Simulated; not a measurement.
# CsTePt5S2, r2SCAN: a self-consistent calculation at fixed positions

Program: an electronic-structure code (development build), plane waves with its own PAW datasets. The cell is a known structure type with other elements put in, at an estimated volume. It was generated, and needn't be a real material.

## Input

Lengths are in Å, energies in eV and positions fractional. Keys for the starting density, mixing and convergence are left out.

```yaml
crystal:
  lattice:
    - [4.13109, 0.0, 0.0]
    - [0.0, 4.13109, 0.0]
    - [0.0, 0.0, 10.825539]
  atoms:
    - { symbol: Cs, position: [0.5, 0.5, 0.5] }
    - { symbol: Te, position: [0.5, 0.5, 0.0] }
    - { symbol: Pt, position: [0.0, 0.0, 0.0] }
    - { symbol: Pt, position: [0.0, 0.5, 0.1962] }
    - { symbol: Pt, position: [0.5, 0.0, 0.1962] }
    - { symbol: Pt, position: [0.0, 0.5, 0.8038] }
    - { symbol: Pt, position: [0.5, 0.0, 0.8038] }
    - { symbol: S, position: [0.0, 0.0, 0.32073] }
    - { symbol: S, position: [0.0, 0.0, 0.67927] }
kpoints:
  mp_grid: { grid: [4, 4, 2], shift: [0.0, 0.0, 0.5] }
magnetization:
  spin_polarized: false
scf:
  occupations: { method: cold, width: 0.0344 }
  lower_state_search: "off"
hamiltonian:
  pseudopotentials: { kind: paw }
  xc: r2scan
basis:
  ecutwfc: 500
```

## Result

- Free energy: -77178.0517 eV per cell, -8575.3391 eV per atom (its zero depends on the PAW datasets)
- Energy extrapolated to zero smearing: -77178.0515 eV per cell
- Valence electrons: 127
- k-points at the start of the run: 6
- Spin: not polarised

Electrons near each atom are the smooth valence density's integral over a sphere (radii in Å: Cs 1.40, Te 1.40, Pt 1.40, S 1.32). The spheres may overlap, only waves up to 11 Å⁻¹ are summed, and the values aren't ionic charges.

| Atom | Electrons |
|---|---|
| Cs 1 | 6.71 |
| Te 2 | 13.98 |
| Pt 3 | 16.93 |
| Pt 4 | 16.98 |
| Pt 5 | 16.98 |
| Pt 6 | 16.98 |
| Pt 7 | 16.98 |
| S 8 | 5.44 |
| S 9 | 5.44 |

Long-wave Fourier components of the smooth valence density, as its integral over the cell times exp(-iG·r), in electrons:

| h k l | d, Å | Re | Im |
|---|---|---|---|
| 0 0 1 | 10.825 | 42.4 | 0.00 |
| 0 0 2 | 5.413 | -18.9 | 0.00 |
| 0 1 0 | 4.131 | 4.81 | 0.00 |
| 1 0 0 | 4.131 | 4.81 | 0.00 |
| 0 1 1 | 3.860 | 3.27 | 0.00 |
| 0 1 -1 | 3.860 | 3.27 | 0.00 |
| 1 0 1 | 3.860 | 3.27 | 0.00 |
| 1 0 -1 | 3.860 | 3.27 | 0.00 |
| 0 0 3 | 3.608 | -16.9 | 0.00 |
| 0 1 2 | 3.284 | -5.29 | 0.00 |
| 0 1 -2 | 3.284 | -5.29 | 0.00 |
| 1 0 2 | 3.284 | -5.29 | 0.00 |
| 1 0 -2 | 3.284 | -5.29 | 0.00 |
| 1 1 0 | 2.921 | -15.0 | 0.00 |

This state isn't known to be the ground state.
